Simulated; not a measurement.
# Bi4Th2, r2SCAN: a self-consistent calculation at fixed positions

Program: an electronic-structure code (development build), plane waves with its own PAW datasets. The cell is strained, with displaced atoms. It was generated, and needn't be a real material.

## Input

Lengths are in Å, energies in eV and positions fractional. Keys for the starting density, mixing and convergence are left out.

```yaml
crystal:
  lattice:
    - [4.549296, -0.012729, 0.024738]
    - [-0.012729, 4.454705, 0.001236]
    - [0.051206, 0.002559, 9.329898]
  atoms:
    - { symbol: Bi, position: [0.960362, 0.003184, 0.011918] }
    - { symbol: Bi, position: [0.473693, 0.466701, 0.970998] }
    - { symbol: Bi, position: [0.506465, 0.003916, 0.636412] }
    - { symbol: Bi, position: [0.064731, 0.547955, 0.364285] }
    - { symbol: Th, position: [0.469818, 0.946369, 0.229608] }
    - { symbol: Th, position: [0.940554, 0.49891, 0.695403] }
kpoints:
  mp_grid: { grid: [4, 4, 2], shift: [0.5, 0.5, 0.0] }
magnetization:
  spin_polarized: false
scf:
  occupations: { method: methfessel_paxton, width: 0.024 }
  lower_state_search: "off"
hamiltonian:
  pseudopotentials: { kind: paw }
  xc: r2scan
basis:
  ecutwfc: 500
```

## Result

- Free energy: -76135.1643 eV per cell, -12689.1941 eV per atom (its zero depends on the PAW datasets)
- Energy extrapolated to zero smearing: -76135.1641 eV per cell
- Valence electrons: 84
- k-points at the start of the run: 16
- Spin: not polarised

Electrons near each atom are the smooth valence density's integral over a sphere (radii in Å: Bi 1.40, Th 1.40). The spheres may overlap, only waves up to 11 Å⁻¹ are summed, and the values aren't ionic charges.

| Atom | Electrons |
|---|---|
| Bi 1 | 13.04 |
| Bi 2 | 13.00 |
| Bi 3 | 13.07 |
| Bi 4 | 13.10 |
| Th 5 | 8.60 |
| Th 6 | 8.52 |

Long-wave Fourier components of the smooth valence density, as the integral over the cell of the density times exp(-iG·r), in electrons:

| h k l | d, Å | Re | Im |
|---|---|---|---|
| 0 0 1 | 9.329 | 7.03 | 0.97 |
| 0 0 2 | 4.665 | 6.00 | -4.04 |
| 1 0 0 | 4.549 | -1.45 | -1.83 |
| 0 1 0 | 4.455 | 0.38 | 2.75 |
| 1 0 1 | 4.107 | -8.60 | -3.92 |
| 1 0 -1 | 4.071 | 3.98 | 8.72 |
| 0 1 1 | 4.021 | 7.84 | -2.53 |
| 0 1 -1 | 4.019 | -2.00 | -5.16 |
| 1 0 2 | 3.275 | 6.93 | 11.6 |
| 1 0 -2 | 3.239 | -3.90 | -9.93 |
| 0 1 2 | 3.223 | -1.87 | -22.7 |
| 0 1 -2 | 3.221 | 1.71 | 15.6 |
| 1 -1 0 | 3.192 | -8.36 | 2.01 |
| 1 1 0 | 3.174 | -6.13 | 7.32 |

This state isn't known to be the ground state.
